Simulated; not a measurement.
# CsHgCl3, B3LYP: a self-consistent calculation at fixed positions

Program: an electronic-structure code (development build), plane waves with its own PAW datasets. The cell is strained, with displaced atoms. It was generated, and needn't be a real material.

## Input

Lengths are in Å, energies in eV and positions fractional. Keys for the starting density, mixing and convergence are left out.

```yaml
crystal:
  lattice:
    - [5.503702, -0.002544, -0.004092]
    - [-0.002544, 5.498814, 0.003273]
    - [-0.004092, 0.003273, 5.491879]
  atoms:
    - { symbol: Cs, position: [0.00543, 0.030235, 0.940924] }
    - { symbol: Hg, position: [0.507657, 0.528198, 0.488701] }
    - { symbol: Cl, position: [0.976947, 0.532729, 0.475152] }
    - { symbol: Cl, position: [0.511276, 0.007951, 0.490638] }
    - { symbol: Cl, position: [0.540829, 0.589745, 0.01409] }
kpoints:
  mp_grid: { grid: [2, 2, 2], shift: [0, 0, 0] }
magnetization:
  spin_polarized: false
scf:
  occupations: { method: gaussian, width: 0.2441 }
hamiltonian:
  pseudopotentials: { kind: paw }
  xc: b3lyp
basis:
  ecutwfc: 420
```

## Result

The hybrid ran on the mesh above. Its free energy and density were then corrected to a 3×4×4 mesh, by adding the change that a BLYP run showed between the two meshes.

- Free energy: -22775.7871 eV per cell, -4555.1574 eV per atom (its zero depends on the PAW datasets)
- Valence electrons: 50
- k-points at the start of the run: 8
- Spin: not polarised

Electrons near each atom are the smooth valence density's integral over a sphere (radii in Å: Cs 1.40, Hg 1.40, Cl 1.28). The spheres may overlap, only waves up to 11 Å⁻¹ are summed, and the values aren't ionic charges.

| Atom | Electrons |
|---|---|
| Cs 1 | 6.67 |
| Hg 2 | 18.29 |
| Cl 3 | 6.21 |
| Cl 4 | 6.20 |
| Cl 5 | 6.19 |

Long-wave Fourier components of the smooth valence density, as its integral over the cell times exp(-iG·r), in electrons:

| h k l | d, Å | Re | Im |
|---|---|---|---|
| 1 0 0 | 5.504 | -16.4 | 3.35 |
| 0 1 0 | 5.499 | -15.3 | 5.83 |
| 0 0 1 | 5.492 | -16.9 | -0.73 |
| 1 -1 0 | 3.892 | 14.3 | 2.48 |
| 1 0 -1 | 3.890 | 14.0 | -3.31 |
| 1 1 0 | 3.888 | 12.5 | -6.91 |
| 0 1 1 | 3.888 | 15.3 | 1.87 |
| 1 0 1 | 3.885 | 14.7 | 1.96 |
| 0 1 -1 | 3.884 | 13.6 | -5.00 |
| 1 -1 -1 | 3.178 | 1.36 | 0.46 |
| 1 1 -1 | 3.174 | 0.66 | -2.11 |
| 1 1 1 | 3.173 | 0.41 | -0.40 |
| 1 -1 1 | 3.172 | 1.01 | 1.91 |
| 2 0 0 | 2.752 | 22.7 | -2.31 |

This state isn't known to be the ground state.
